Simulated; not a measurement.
# Ti2PrGe2, r2SCAN: a self-consistent calculation at fixed positions

Program: an electronic-structure code (development build), plane waves with its own PAW datasets. The cell is a crystal's, with a point defect. It was generated, and needn't be a real material.

## Input

Lengths are in Å, energies in eV and positions fractional. Keys for the starting density, mixing and convergence are left out.

```yaml
crystal:
  lattice:
    - [4.031636, -0.005068, 0.002756]
    - [-0.005068, 4.044007, -0.00495]
    - [0.005271, -0.009465, 7.719271]
  atoms:
    - { symbol: Ti, position: [0.740209, 0.246431, 0.010295] }
    - { symbol: Ti, position: [0.244469, 0.757803, 0.995572] }
    - { symbol: Pr, position: [0.261453, 0.261692, 0.654643] }
    - { symbol: Ge, position: [0.247959, 0.246869, 0.21732] }
    - { symbol: Ge, position: [0.758836, 0.738295, 0.781851] }
kpoints:
  mp_grid: { grid: [5, 5, 3], shift: [0.5, 0.5, 0.5] }
magnetization:
  spin_polarized: false
scf:
  occupations: { method: fermi_dirac }
  lower_state_search: standard
hamiltonian:
  pseudopotentials: { kind: paw }
  xc: r2scan
basis:
  ecutwfc: 500
```

## Result

- Free energy: -20563.0436 eV per cell, -4112.6087 eV per atom (its zero depends on the PAW datasets)
- Energy extrapolated to zero smearing: -20562.7960 eV per cell
- Valence electrons: 65
- k-points at the start of the run: 38
- Spin: not polarised

Electrons near each atom are the smooth valence density's integral over a sphere (radii in Å: Ti 1.40, Pr 1.40, Ge 1.40). The spheres may overlap, only waves up to 11 Å⁻¹ are summed, and the values aren't ionic charges.

| Atom | Electrons |
|---|---|
| Ti 1 | 10.96 |
| Ti 2 | 10.97 |
| Pr 3 | 10.41 |
| Ge 4 | 13.03 |
| Ge 5 | 13.31 |

Long-wave Fourier components of the smooth valence density, as its integral over the cell times exp(-iG·r), in electrons:

| h k l | d, Å | Re | Im |
|---|---|---|---|
| 0 0 1 | 7.719 | 21.0 | 8.81 |
| 0 1 0 | 4.044 | -0.56 | -7.78 |
| 1 0 0 | 4.032 | -0.03 | -7.75 |
| 0 0 2 | 3.860 | -6.12 | -7.50 |
| 0 1 -1 | 3.586 | 16.7 | 5.13 |
| 0 1 1 | 3.579 | -15.1 | 2.28 |
| 1 0 1 | 3.576 | -14.2 | 3.74 |
| 1 0 -1 | 3.572 | 14.6 | 3.58 |
| 1 -1 0 | 2.859 | 10.2 | -2.14 |
| 1 1 0 | 2.852 | -10.2 | 0.76 |
| 0 1 -2 | 2.796 | 14.4 | 1.75 |
| 1 0 2 | 2.790 | -11.4 | 2.23 |
| 0 1 2 | 2.789 | -12.2 | 1.73 |
| 1 0 -2 | 2.786 | 10.1 | 1.09 |

This state isn't known to be the ground state.
